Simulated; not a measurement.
# Sc2InSnB, r2SCAN: a self-consistent calculation at fixed positions

Program: an electronic-structure code (development build), plane waves with its own PAW datasets. The cell is a crystal's, with a point defect. It was generated, and needn't be a real material.

## Input

Lengths are in Å, energies in eV and positions fractional. Keys for the starting density, mixing and convergence are left out.

```yaml
crystal:
  lattice:
    - [4.794439, 0.04972, 0.055158]
    - [0.04972, 4.866344, 0.031091]
    - [0.055158, 0.031091, 4.424955]
  atoms:
    - { symbol: Sc, position: [0.015273, 0.48714, 0.487949] }
    - { symbol: Sc, position: [0.481602, 0.992928, 0.516992] }
    - { symbol: In, position: [0.490045, 0.491379, 0.984574] }
    - { symbol: Sn, position: [0.00498, 0.991729, 0.995053] }
    - { symbol: B, position: [0.500366, 0.472841, 0.476548] }
kpoints:
  mp_grid: { grid: [4, 4, 4], shift: [0.0, 0.0, 0.0] }
magnetization:
  spin_polarized: false
scf:
  occupations: { method: fermi_dirac }
  lower_state_search: "off"
hamiltonian:
  pseudopotentials: { kind: paw }
  xc: r2scan
basis:
  ecutwfc: 500
```

## Result

- Free energy: -16089.9640 eV per cell, -3217.9928 eV per atom (its zero depends on the PAW datasets)
- Energy extrapolated to zero smearing: -16089.9398 eV per cell
- Valence electrons: 52
- k-points at the start of the run: 36
- Spin: not polarised

Electrons near each atom are the smooth valence density's integral over a sphere (radii in Å: Sc 1.40, In 1.40, Sn 1.40, B 1.15). The spheres may overlap, only waves up to 11 Å⁻¹ are summed, and the values aren't ionic charges.

| Atom | Electrons |
|---|---|
| Sc 1 | 9.50 |
| Sc 2 | 9.48 |
| In 3 | 11.62 |
| Sn 4 | 12.29 |
| B 5 | 2.94 |

Long-wave Fourier components of the smooth valence density, as its integral over the cell times exp(-iG·r), in electrons:

| h k l | d, Å | Re | Im |
|---|---|---|---|
| 0 1 0 | 4.865 | -1.45 | -0.71 |
| 1 0 0 | 4.793 | -1.47 | -2.79 |
| 0 0 1 | 4.424 | 1.86 | 1.21 |
| 1 1 0 | 3.450 | 5.45 | 0.48 |
| 1 -1 0 | 3.380 | 5.42 | -0.27 |
| 0 1 1 | 3.295 | 2.37 | 1.57 |
| 1 0 1 | 3.290 | 2.55 | -0.82 |
| 0 1 -1 | 3.252 | 2.50 | -0.38 |
| 1 0 -1 | 3.213 | 2.26 | 2.12 |
| 1 1 1 | 2.756 | 24.8 | 2.10 |
| 1 -1 1 | 2.696 | 24.3 | -0.41 |
| 1 1 -1 | 2.686 | 24.0 | 1.00 |
| 1 -1 -1 | 2.676 | 23.9 | -1.45 |
| 0 2 0 | 2.433 | 23.6 | 2.96 |

This state isn't known to be the ground state.
